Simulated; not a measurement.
# O2Er2Cr2, PBEsol: a self-consistent calculation at fixed positions

Program: an electronic-structure code (development build), plane waves with its own PAW datasets. The cell is a known structure type with other elements put in, at an estimated volume. It was generated, and needn't be a real material.

## Input

Lengths are in Å, energies in eV and positions fractional. Keys for the starting density, mixing and convergence are left out.

```yaml
crystal:
  lattice:
    - [3.27806717, 0.0, 0.0]
    - [0.0, 3.27806717, 0.0]
    - [0.0, 0.0, 7.97767335]
  atoms:
    - { symbol: O, position: [0.0, 0.5, 0.35] }
    - { symbol: O, position: [0.5, 0.0, 0.65] }
    - { symbol: Er, position: [0.0, 0.5, 0.669] }
    - { symbol: Er, position: [0.5, 0.0, 0.331] }
    - { symbol: Cr, position: [0.0, 0.5, 0.088] }
    - { symbol: Cr, position: [0.5, 0.0, 0.912] }
kpoints:
  mp_grid: { grid: [6, 6, 3], shift: [0.0, 0.0, 0.5] }
magnetization:
  spin_polarized: false
scf:
  occupations: { method: gaussian, width: 0.0152 }
  lower_state_search: "off"
hamiltonian:
  pseudopotentials: { kind: paw }
  xc: pbesol
basis:
  ecutwfc: 420
```

## Result

- Free energy: -31768.6683 eV per cell, -5294.7781 eV per atom (its zero depends on the PAW datasets)
- Energy extrapolated to zero smearing: -31768.6645 eV per cell
- Valence electrons: 84
- k-points at the start of the run: 20
- Spin: not polarised

Electrons near each atom are the smooth valence density's integral over a sphere (radii in Å: O 0.95, Er 1.40, Cr 1.40). The spheres may overlap, only waves up to 11 Å⁻¹ are summed, and the values aren't ionic charges.

| Atom | Electrons |
|---|---|
| O 1 | 5.69 |
| O 2 | 5.69 |
| Er 3 | 20.27 |
| Er 4 | 20.27 |
| Cr 5 | 13.26 |
| Cr 6 | 13.26 |

Long-wave Fourier components of the smooth valence density, as its integral over the cell times exp(-iG·r), in electrons:

| h k l | d, Å | Re | Im |
|---|---|---|---|
| 0 0 1 | 7.978 | -4.29 | 0.00 |
| 0 0 2 | 3.989 | -11.1 | 0.00 |
| 0 1 1 | 3.032 | 0.00 | -8.64 |
| 0 1 -1 | 3.032 | 0.00 | 8.64 |
| 1 0 1 | 3.032 | 0.00 | 8.64 |
| 1 0 -1 | 3.032 | 0.00 | -8.64 |
| 0 0 3 | 2.659 | 33.1 | 0.00 |
| 0 1 2 | 2.533 | 0.00 | 29.1 |
| 0 1 -2 | 2.533 | 0.00 | -29.1 |
| 1 0 2 | 2.533 | 0.00 | -29.1 |
| 1 0 -2 | 2.533 | 0.00 | 29.1 |
| 1 1 0 | 2.318 | -46.2 | 0.00 |
| 1 -1 0 | 2.318 | -46.2 | 0.00 |
| 1 1 1 | 2.226 | 2.88 | 0.00 |

This state isn't known to be the ground state.
